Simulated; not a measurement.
# Sb4Rh3Mn4, RPBE: a self-consistent calculation at fixed positions

Program: an electronic-structure code (development build), plane waves with its own PAW datasets. The cell is a crystal's, with a point defect. It was generated, and needn't be a real material.

## Input

Lengths are in Å, energies in eV and positions fractional. Keys for the starting density, mixing and convergence are left out.

```yaml
crystal:
  lattice:
    - [-3.138627, -0.016689, 3.147521]
    - [3.096034, -6.348446, 3.138306]
    - [3.160055, 6.379088, 3.13557]
  atoms:
    - { symbol: Sb, position: [0.016577, 0.948716, 0.00288], spin: 0.0 }
    - { symbol: Sb, position: [0.035795, 0.483693, 0.483414], spin: 0.0 }
    - { symbol: Sb, position: [0.473292, 0.994308, 0.518871], spin: 0.0 }
    - { symbol: Sb, position: [0.522302, 0.494916, 0.010405], spin: 0.0 }
    - { symbol: Rh, position: [0.965114, 0.080715, 0.328864], spin: 1.0 }
    - { symbol: Rh, position: [0.994866, 0.579997, 0.880069], spin: -1.0 }
    - { symbol: Rh, position: [0.47219, 0.623321, 0.325075], spin: -1.0 }
    - { symbol: Mn, position: [0.971812, 0.242311, 0.737472], spin: -4.5 }
    - { symbol: Mn, position: [0.040299, 0.780527, 0.276974], spin: -4.5 }
    - { symbol: Mn, position: [0.44827, 0.256927, 0.251964], spin: -4.5 }
    - { symbol: Mn, position: [0.487226, 0.762509, 0.741032], spin: -4.5 }
kpoints:
  mp_grid: { grid: [4, 3, 3], shift: [0.0, 0.0, 0.5] }
magnetization:
  spin_polarized: true
scf:
  occupations: { method: fermi_dirac }
hamiltonian:
  pseudopotentials: { kind: paw }
  xc: rpbe
basis:
  ecutwfc: 420
```

## Result

- Free energy: -60816.6750 eV per cell, -5528.7886 eV per atom (its zero depends on the PAW datasets)
- Energy extrapolated to zero smearing: -60816.5508 eV per cell
- Valence electrons: 171
- k-points at the start of the run: 19
- Spin: collinear
- Total spin moment of the cell: about -15.7 μB

Electrons near each atom are the smooth valence density's integral over a sphere (radii in Å: Sb 1.40, Rh 1.40, Mn 1.40). The spheres may overlap, only waves up to 11 Å⁻¹ are summed, and the values aren't ionic charges. The spin moments are the program's own, from other spheres that don't overlap.

| Atom | Electrons | Spin moment, μB |
|---|---|---|
| Sb 1 | 13.22 | 0.07 |
| Sb 2 | 13.06 | 0.10 |
| Sb 3 | 13.11 | 0.09 |
| Sb 4 | 13.33 | 0.04 |
| Rh 5 | 16.52 | -0.06 |
| Rh 6 | 16.36 | 0.01 |
| Rh 7 | 16.56 | -0.03 |
| Mn 8 | 13.90 | -3.95 |
| Mn 9 | 14.51 | -3.21 |
| Mn 10 | 13.95 | -4.01 |
| Mn 11 | 13.81 | -4.14 |

Long-wave Fourier components of the smooth valence density, as its integral over the cell times exp(-iG·r), in electrons:

| h k l | d, Å | Re | Im |
|---|---|---|---|
| 0 0 1 | 7.295 | -7.37 | -17.8 |
| 0 1 0 | 7.248 | -8.01 | 13.6 |
| 0 1 -1 | 6.364 | -9.78 | 14.8 |
| 1 0 0 | 4.445 | 13.6 | -8.91 |
| 0 1 1 | 4.430 | -13.3 | -1.13 |
| 0 1 -2 | 3.837 | 6.80 | 13.9 |
| 0 2 -1 | 3.816 | 12.0 | 9.31 |
| 1 1 0 | 3.800 | 15.7 | -5.94 |
| 1 0 -1 | 3.799 | 14.7 | -1.90 |
| 1 0 1 | 3.792 | -0.33 | 11.7 |
| 1 -1 0 | 3.778 | 5.57 | 8.58 |
| 1 1 -1 | 3.657 | -10.0 | 37.7 |
| 0 0 2 | 3.647 | -18.0 | 31.7 |
| 1 -1 1 | 3.631 | 0.23 | -49.8 |

This state isn't known to be the ground state.
